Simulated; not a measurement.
# Cr2O6Ba2, r2SCAN: a self-consistent calculation at fixed positions

Program: an electronic-structure code (development build), plane waves with its own PAW datasets. The cell is a known structure type with other elements put in, at an estimated volume. It was generated, and needn't be a real material.

## Input

Lengths are in Å, energies in eV and positions fractional. Keys for the starting density, mixing and convergence are left out.

```yaml
crystal:
  lattice:
    - [0.0, 3.9005762, 3.9005762]
    - [3.9005762, 0.0, 3.9005762]
    - [3.9005762, 3.9005762, 0.0]
  atoms:
    - { symbol: Cr, position: [0.0, 0.0, 0.0], spin: 2.0 }
    - { symbol: Cr, position: [0.5, 0.5, 0.5], spin: 2.0 }
    - { symbol: O, position: [0.75, 0.25, 0.25] }
    - { symbol: O, position: [0.25, 0.75, 0.75] }
    - { symbol: O, position: [0.25, 0.75, 0.25] }
    - { symbol: O, position: [0.75, 0.25, 0.75] }
    - { symbol: O, position: [0.25, 0.25, 0.75] }
    - { symbol: O, position: [0.75, 0.75, 0.25] }
    - { symbol: Ba, position: [0.25, 0.25, 0.25] }
    - { symbol: Ba, position: [0.75, 0.75, 0.75] }
kpoints:
  mp_grid: { grid: [4, 4, 4], shift: [0.0, 0.0, 0.0] }
magnetization:
  spin_polarized: true
scf:
  occupations: { method: fermi_dirac }
hamiltonian:
  pseudopotentials: { kind: paw }
  xc: r2scan
basis:
  ecutwfc: 500
```

## Result

- Free energy: -22116.0691 eV per cell, -2211.6069 eV per atom (its zero depends on the PAW datasets)
- Energy extrapolated to zero smearing: -22115.9684 eV per cell
- Valence electrons: 84
- k-points at the start of the run: 8
- Spin: collinear
- Total spin moment of the cell: about 4.0 μB

Electrons near each atom are the smooth valence density's integral over a sphere (radii in Å: Cr 1.40, O 0.95, Ba 1.40). The spheres may overlap, only waves up to 11 Å⁻¹ are summed, and the values aren't ionic charges. The spin moments are the program's own, from other spheres that don't overlap.

| Atom | Electrons | Spin moment, μB |
|---|---|---|
| Cr 1 | 14.26 | 1.78 |
| Cr 2 | 14.26 | 1.78 |
| O 3 | 5.74 | -0.03 |
| O 4 | 5.74 | -0.03 |
| O 5 | 5.74 | -0.03 |
| O 6 | 5.74 | -0.03 |
| O 7 | 5.74 | -0.03 |
| O 8 | 5.74 | -0.03 |
| Ba 9 | 7.48 | -0.01 |
| Ba 10 | 7.48 | -0.01 |

Long-wave Fourier components of the smooth valence density, as the integral over the cell of the density times exp(-iG·r), in electrons:

| h k l | d, Å | Re | Im |
|---|---|---|---|
| 1 1 0 | 3.901 | 21.1 | 0.00 |
| 0 1 1 | 3.901 | 21.1 | 0.00 |
| 1 0 1 | 3.901 | 21.1 | 0.00 |
| 1 -1 0 | 2.758 | 14.6 | 0.00 |
| 0 1 -1 | 2.758 | 14.6 | 0.00 |
| 1 0 -1 | 2.758 | 14.6 | 0.00 |
| 1 2 1 | 2.758 | 14.6 | 0.00 |
| 2 1 1 | 2.758 | 14.6 | 0.00 |
| 1 1 2 | 2.758 | 14.6 | 0.00 |
| 0 2 0 | 2.252 | -9.72 | 0.00 |
| 2 0 0 | 2.252 | -9.72 | 0.00 |
| 0 0 2 | 2.252 | -9.72 | 0.00 |
| 2 2 2 | 2.252 | -9.72 | 0.00 |
| 2 2 0 | 1.950 | 31.9 | 0.00 |

This state isn't known to be the ground state.
